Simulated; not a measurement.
# In2Tb2, a composed functional: a self-consistent calculation at fixed positions

Program: an electronic-structure code (development build), plane waves with its own PAW datasets. The cell is a known structure type with other elements put in, then strained and with its atoms displaced. It was generated, and needn't be a real material.

## Input

Lengths are in Å, energies in eV and positions fractional. Keys for the starting density, mixing and convergence are left out.

```yaml
crystal:
  lattice:
    - [-0.004938, 3.719103, 3.708783]
    - [3.720911, 0.00422, 3.699625]
    - [3.722203, 3.711237, 0.002928]
  atoms:
    - { symbol: In, position: [0.031358, 0.058571, 0.929107] }
    - { symbol: In, position: [0.234428, 0.187472, 0.179398] }
    - { symbol: Tb, position: [0.49554, 0.448345, 0.539524] }
    - { symbol: Tb, position: [0.758007, 0.758413, 0.664753] }
kpoints:
  mp_grid: { grid: [4, 4, 4], shift: [0.5, 0.0, 0.5] }
magnetization:
  spin_polarized: false
scf:
  occupations: { method: fermi_dirac }
  lower_state_search: "off"
hamiltonian:
  pseudopotentials: { kind: paw }
  xc: { exchange: { rpw86: 0.9, b88: 0.1 }, correlation: pbe }
basis:
  ecutwfc: 420
```

## Result

- Free energy: -31285.3610 eV per cell, -7821.3403 eV per atom (its zero depends on the PAW datasets)
- Energy extrapolated to zero smearing: -31284.6929 eV per cell
- Valence electrons: 64
- k-points at the start of the run: 32
- Spin: not polarised

Electrons near each atom are the smooth valence density's integral over a sphere (radii in Å: In 1.40, Tb 1.40). The spheres may overlap, only waves up to 11 Å⁻¹ are summed, and the values aren't ionic charges.

| Atom | Electrons |
|---|---|
| In 1 | 11.67 |
| In 2 | 11.68 |
| Tb 3 | 17.07 |
| Tb 4 | 17.03 |

Long-wave Fourier components of the smooth valence density, as its integral over the cell times exp(-iG·r), in electrons:

| h k l | d, Å | Re | Im |
|---|---|---|---|
| 1 0 0 | 4.296 | -3.25 | 2.44 |
| 1 1 1 | 4.289 | -6.50 | -10.0 |
| 0 0 1 | 4.284 | -8.47 | 11.5 |
| 0 1 0 | 4.282 | -0.13 | -2.70 |
| 0 1 1 | 3.724 | 4.44 | -11.2 |
| 1 0 1 | 3.713 | 2.23 | -11.7 |
| 1 1 0 | 3.703 | -1.10 | -2.91 |
| 1 -1 0 | 2.631 | 33.2 | -3.82 |
| 1 1 2 | 2.628 | 23.9 | 15.8 |
| 1 0 -1 | 2.628 | 30.3 | -9.14 |
| 2 1 1 | 2.626 | 29.7 | 8.89 |
| 1 2 1 | 2.623 | 26.5 | 11.5 |
| 0 1 -1 | 2.618 | 28.4 | -5.26 |
| 1 -1 -1 | 2.246 | -4.51 | -4.71 |

This state isn't known to be the ground state.
